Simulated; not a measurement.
# Y2O4Cu2, PBE +U: a self-consistent calculation at fixed positions

Program: an electronic-structure code (development build), plane waves with its own PAW datasets. The cell matches entry 1531596 of the Crystallography Open Database, at 1.024 times its volume per atom.

## Input

Lengths are in Å, energies in eV and positions fractional. Keys for the starting density, mixing and convergence are left out.

```yaml
crystal:
  lattice:
    - [3.56666454, 0.0, 0.0]
    - [-1.78333227, 3.08881797, 0.0]
    - [0.0, 0.0, 11.49311208]
  atoms:
    - { symbol: "Y", position: [0.0, 0.0, 0.0] }
    - { symbol: "Y", position: [0.0, 0.0, 0.5] }
    - { symbol: O, position: [0.3333, 0.6667, 0.0905] }
    - { symbol: O, position: [0.6666, 0.3333, 0.5905] }
    - { symbol: O, position: [0.3333, 0.6667, 0.4095] }
    - { symbol: O, position: [0.6667, 0.3334, 0.9095] }
    - { symbol: Cu, position: [0.3333, 0.6667, 0.25] }
    - { symbol: Cu, position: [0.6666, 0.3333, 0.75] }
kpoints:
  mp_grid: { grid: [6, 6, 2], shift: [0.0, 0.0, 0.0] }
magnetization:
  spin_polarized: true
scf:
  occupations: { method: fermi_dirac }
hamiltonian:
  pseudopotentials: { kind: paw }
  xc: pbe
  hubbard:
    projectors: all-electron-ortho-atomic
    sites: [{ species: Cu, l: d, u_eff: 5.76 }]
basis:
  ecutwfc: 420
```

## Result

- Free energy: -23225.1131 eV per cell, -2903.1391 eV per atom (its zero depends on the PAW datasets)
- Energy extrapolated to zero smearing: -23225.1131 eV per cell
- Valence electrons: 84
- k-points at the start of the run: 40
- Spin: collinear, with every site's spin moment under 0.01 μB

Electrons near each atom are the smooth valence density's integral over a sphere (radii in Å: Y 1.40, O 0.95, Cu 1.40). The spheres may overlap, only waves up to 11 Å⁻¹ are summed, and the values aren't ionic charges.

| Atom | Electrons |
|---|---|
| Y 1 | 8.96 |
| Y 2 | 8.96 |
| O 3 | 5.72 |
| O 4 | 5.72 |
| O 5 | 5.72 |
| O 6 | 5.72 |
| Cu 7 | 19.00 |
| Cu 8 | 19.00 |

Long-wave Fourier components of the smooth valence density, as its integral over the cell times exp(-iG·r), in electrons:

| h k l | d, Å | Re | Im |
|---|---|---|---|
| 0 0 2 | 5.747 | -8.38 | 0.00 |
| 1 0 0 | 3.089 | -13.2 | -0.01 |
| 1 -1 0 | 3.089 | -13.2 | -0.01 |
| 0 1 0 | 3.089 | -13.2 | 0.00 |
| 1 0 1 | 2.983 | -33.6 | -0.01 |
| 1 0 -1 | 2.983 | 33.6 | 0.01 |
| 1 -1 1 | 2.983 | 33.6 | 0.01 |
| 1 -1 -1 | 2.983 | -33.6 | -0.01 |
| 0 1 1 | 2.983 | 33.6 | 0.00 |
| 0 1 -1 | 2.983 | -33.6 | 0.00 |
| 0 0 4 | 2.873 | 27.5 | 0.00 |
| 1 0 2 | 2.721 | 19.7 | 0.01 |
| 1 0 -2 | 2.721 | 19.7 | 0.00 |
| 1 -1 2 | 2.721 | 19.7 | 0.00 |

This state isn't known to be the ground state.
